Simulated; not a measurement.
# Nb2Cd2Fe2S4, PBE: a self-consistent calculation at fixed positions

Program: an electronic-structure code (development build), plane waves with its own PAW datasets. The cell is a known structure type with other elements put in, at an estimated volume. It was generated, and needn't be a real material.

## Input

Lengths are in Å, energies in eV and positions fractional. Keys for the starting density, mixing and convergence are left out.

```yaml
crystal:
  lattice:
    - [0.0, 3.582141, 0.0]
    - [5.894905, -1.79107, 0.0]
    - [0.170541, 0.0, -8.801979]
  atoms:
    - { symbol: Nb, position: [0.28673, 0.57346, 0.31185] }
    - { symbol: Nb, position: [0.71327, 0.42654, 0.68815] }
    - { symbol: Cd, position: [0.0, 0.0, 0.0] }
    - { symbol: Cd, position: [0.0, 0.0, 0.5] }
    - { symbol: Fe, position: [0.36487, 0.72974, 0.92411] }
    - { symbol: Fe, position: [0.63513, 0.27026, 0.07589] }
    - { symbol: S, position: [0.35424, 0.70848, 0.54971] }
    - { symbol: S, position: [0.64576, 0.29152, 0.45029] }
    - { symbol: S, position: [0.91539, 0.83078, 0.25877] }
    - { symbol: S, position: [0.08461, 0.16922, 0.74123] }
kpoints:
  mp_grid: { grid: [5, 3, 2], shift: [0.0, 0.0, 0.0] }
magnetization:
  spin_polarized: false
scf:
  occupations: { method: fermi_dirac, width: 0.0742 }
  lower_state_search: "off"
hamiltonian:
  pseudopotentials: { kind: paw }
  xc: pbe
basis:
  ecutwfc: 420
```

## Result

- Free energy: -38176.2207 eV per cell, -3817.6221 eV per atom (its zero depends on the PAW datasets)
- Energy extrapolated to zero smearing: -38176.0692 eV per cell
- Valence electrons: 122
- k-points at the start of the run: 16
- Spin: not polarised

Electrons near each atom are the smooth valence density's integral over a sphere (radii in Å: Nb 1.40, Cd 1.40, Fe 1.40, S 1.32). The spheres may overlap, only waves up to 11 Å⁻¹ are summed, and the values aren't ionic charges.

| Atom | Electrons |
|---|---|
| Nb 1 | 11.45 |
| Nb 2 | 11.45 |
| Cd 3 | 19.16 |
| Cd 4 | 19.15 |
| Fe 5 | 15.18 |
| Fe 6 | 15.18 |
| S 7 | 5.66 |
| S 8 | 5.66 |
| S 9 | 5.64 |
| S 10 | 5.64 |

Long-wave Fourier components of the smooth valence density, as its integral over the cell times exp(-iG·r), in electrons:

| h k l | d, Å | Re | Im |
|---|---|---|---|
| 0 0 1 | 8.802 | 7.28 | 0.00 |
| 0 1 0 | 5.894 | 14.9 | 0.00 |
| 0 1 1 | 4.942 | 6.13 | 0.00 |
| 0 1 -1 | 4.854 | 4.93 | 0.00 |
| 0 0 2 | 4.401 | 33.6 | 0.00 |
| 0 1 2 | 3.560 | 11.3 | 0.00 |
| 0 1 -2 | 3.494 | 55.0 | 0.00 |
| 1 0 0 | 3.427 | 11.1 | 0.00 |
| 1 -1 0 | 3.427 | 11.1 | 0.00 |
| 1 0 1 | 3.200 | -10.0 | 0.00 |
| 1 -1 -1 | 3.200 | -10.0 | 0.00 |
| 1 -1 1 | 3.188 | -9.02 | 0.00 |
| 1 0 -1 | 3.188 | -9.02 | 0.00 |
| 0 2 0 | 2.947 | 5.35 | 0.00 |

This state isn't known to be the ground state.
